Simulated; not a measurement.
# Si7C8, r2SCAN: a self-consistent calculation at fixed positions

Program: an electronic-structure code (development build), plane waves with its own PAW datasets. The cell is a crystal's, with a point defect. It was generated, and needn't be a real material.

## Input

Lengths are in Å, energies in eV and positions fractional. Keys for the starting density, mixing and convergence are left out.

```yaml
crystal:
  lattice:
    - [0.0, 4.3520196, 4.3520196]
    - [4.3520196, 0.0, 4.3520196]
    - [4.3520196, 4.3520196, 0.0]
  atoms:
    - { symbol: Si, position: [0.0, 0.0, 0.5] }
    - { symbol: Si, position: [0.0, 0.5, 0.0] }
    - { symbol: Si, position: [0.0, 0.5, 0.5] }
    - { symbol: Si, position: [0.5, 0.0, 0.0] }
    - { symbol: Si, position: [0.5, 0.0, 0.5] }
    - { symbol: Si, position: [0.5, 0.5, 0.0] }
    - { symbol: Si, position: [0.5, 0.5, 0.5] }
    - { symbol: C, position: [0.125, 0.125, 0.125], spin: 0.75 }
    - { symbol: C, position: [0.125, 0.125, 0.625], spin: 0.75 }
    - { symbol: C, position: [0.125, 0.625, 0.125], spin: 0.75 }
    - { symbol: C, position: [0.125, 0.625, 0.625] }
    - { symbol: C, position: [0.625, 0.125, 0.125], spin: 0.75 }
    - { symbol: C, position: [0.625, 0.125, 0.625] }
    - { symbol: C, position: [0.625, 0.625, 0.125] }
    - { symbol: C, position: [0.625, 0.625, 0.625] }
kpoints:
  mp_grid: { grid: [4, 4, 4], shift: [0.0, 0.0, 0.0] }
magnetization:
  spin_polarized: true
scf:
  occupations: { method: fermi_dirac, width: 0.0463 }
hamiltonian:
  pseudopotentials: { kind: paw }
  xc: r2scan
basis:
  ecutwfc: 500
total_charge: -1
```

## Result

- Free energy: -6474.9825 eV per cell, -431.6655 eV per atom (its zero depends on the PAW datasets)
- Energy extrapolated to zero smearing: -6474.9715 eV per cell
- Valence electrons: 61
- k-points at the start of the run: 8
- Spin: collinear
- Total spin moment of the cell: about 1.5 μB

Electrons near each atom are the smooth valence density's integral over a sphere (radii in Å: Si 1.40, C 1.06). The spheres may overlap, only waves up to 11 Å⁻¹ are summed, and the values aren't ionic charges. The spin moments are the program's own, from other spheres that don't overlap.

| Atom | Electrons | Spin moment, μB |
|---|---|---|
| Si 1 | 4.58 | 0.00 |
| Si 2 | 4.58 | 0.00 |
| Si 3 | 4.58 | 0.00 |
| Si 4 | 4.58 | 0.00 |
| Si 5 | 4.58 | 0.00 |
| Si 6 | 4.58 | 0.00 |
| Si 7 | 4.59 | 0.00 |
| C 8 | 3.99 | 0.23 |
| C 9 | 3.99 | 0.23 |
| C 10 | 3.99 | 0.23 |
| C 11 | 4.32 | 0.00 |
| C 12 | 3.99 | 0.23 |
| C 13 | 4.32 | 0.00 |
| C 14 | 4.32 | 0.00 |
| C 15 | 4.32 | 0.00 |

Long-wave Fourier components of the smooth valence density, as its integral over the cell times exp(-iG·r), in electrons:

| h k l | d, Å | Re | Im |
|---|---|---|---|
| 0 0 1 | 5.025 | -2.40 | 0.00 |
| 0 1 0 | 5.025 | -2.40 | 0.00 |
| 1 0 0 | 5.025 | -2.40 | 0.00 |
| 1 1 1 | 5.025 | -2.40 | 0.00 |
| 0 1 1 | 4.352 | -2.06 | 0.00 |
| 1 0 1 | 4.352 | -2.06 | 0.00 |
| 1 1 0 | 4.352 | -2.06 | 0.00 |
| 0 1 -1 | 3.077 | -1.09 | 0.00 |
| 1 0 -1 | 3.077 | -1.09 | 0.00 |
| 1 1 2 | 3.077 | -1.09 | 0.00 |
| 1 2 1 | 3.077 | -1.09 | 0.00 |
| 1 -1 0 | 3.077 | -1.09 | 0.00 |
| 2 1 1 | 3.077 | -1.09 | 0.00 |
| 0 1 2 | 2.624 | -0.56 | 0.15 |

This state isn't known to be the ground state.
